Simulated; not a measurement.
# Fe2, LDA: a self-consistent calculation at fixed positions

Program: an electronic-structure code (development build), plane waves with its own PAW datasets. The cell is a known structure type with other elements put in, at an estimated volume. It was generated, and needn't be a real material.

## Input

Lengths are in Å, energies in eV and positions fractional. Keys for the starting density, mixing and convergence are left out.

```yaml
crystal:
  lattice:
    - [2.64166794, 0.06964031, 0.02161947]
    - [-0.0141417, 2.64815252, -0.01157353]
    - [0.06787502, 0.01394842, 3.68178467]
  atoms:
    - { symbol: Fe, position: [0.013199374, 0.009901409, 0.993639644], spin: 2.86, spin_axis: [0.0, 0.0, 1.0] }
    - { symbol: Fe, position: [0.531518276, 0.503139592, 0.501812846], spin: 2.86, spin_axis: [1.0, 0.0, 0.0] }
kpoints:
  mp_grid: { grid: [7, 7, 5], shift: [0.5, 0.5, 0.5] }
magnetization:
  noncollinear: true
  spin_orbit: false
scf:
  occupations: { method: fermi_dirac }
hamiltonian:
  pseudopotentials: { kind: paw }
  xc: lda
basis:
  ecutwfc: 420
```

## Result

The moments were held by a constraint that the input above leaves out: spin_locking {"lock_directions": true}.

- Free energy: -8839.0631 eV per cell, -4419.5316 eV per atom (its zero depends on the PAW datasets)
- Energy extrapolated to zero smearing: -8839.0137 eV per cell
- Valence electrons: 32
- k-points at the start of the run: 123
- Spin: spinor wavefunctions
- Total spin moment of the cell: about (2.3, 0.0, 2.3) μB

Electrons near each atom are the smooth valence density's integral over a sphere (radii in Å: Fe 1.40). The spheres may overlap, only waves up to 11 Å⁻¹ are summed, and the values aren't ionic charges. The spin moments are the program's own, under a smooth weight round each atom that overlaps its neighbours', so an atom can show some of a neighbour's spin and they needn't add up to the total.

| Atom | Electrons | Spin moment (x, y, z), μB |
|---|---|---|
| Fe 1 | 15.68 | 0.02, 0.00, 2.20 |
| Fe 2 | 15.68 | 2.20, 0.00, 0.02 |

Long-wave Fourier components of the smooth valence density, as its integral over the cell times exp(-iG·r), in electrons:

| h k l | d, Å | Re | Im |
|---|---|---|---|
| 0 0 1 | 3.681 | -0.01 | 0.65 |
| 0 1 0 | 2.648 | -0.02 | -0.45 |
| 1 0 0 | 2.641 | 0.17 | 1.21 |
| 1 0 1 | 2.174 | 17.8 | -2.26 |
| 0 1 -1 | 2.151 | 17.8 | -0.98 |
| 0 1 1 | 2.148 | 17.8 | -0.48 |
| 1 0 -1 | 2.119 | 17.4 | -2.71 |
| 1 1 0 | 1.890 | 15.5 | -2.84 |
| 1 -1 0 | 1.851 | 15.3 | -1.52 |
| 0 0 2 | 1.841 | 15.3 | 0.44 |
| 1 1 1 | 1.694 | 0.14 | 0.85 |
| 1 1 -1 | 1.669 | 0.03 | 0.14 |
| 1 -1 1 | 1.667 | 0.12 | 1.42 |
| 1 -1 -1 | 1.641 | 0.08 | 0.71 |
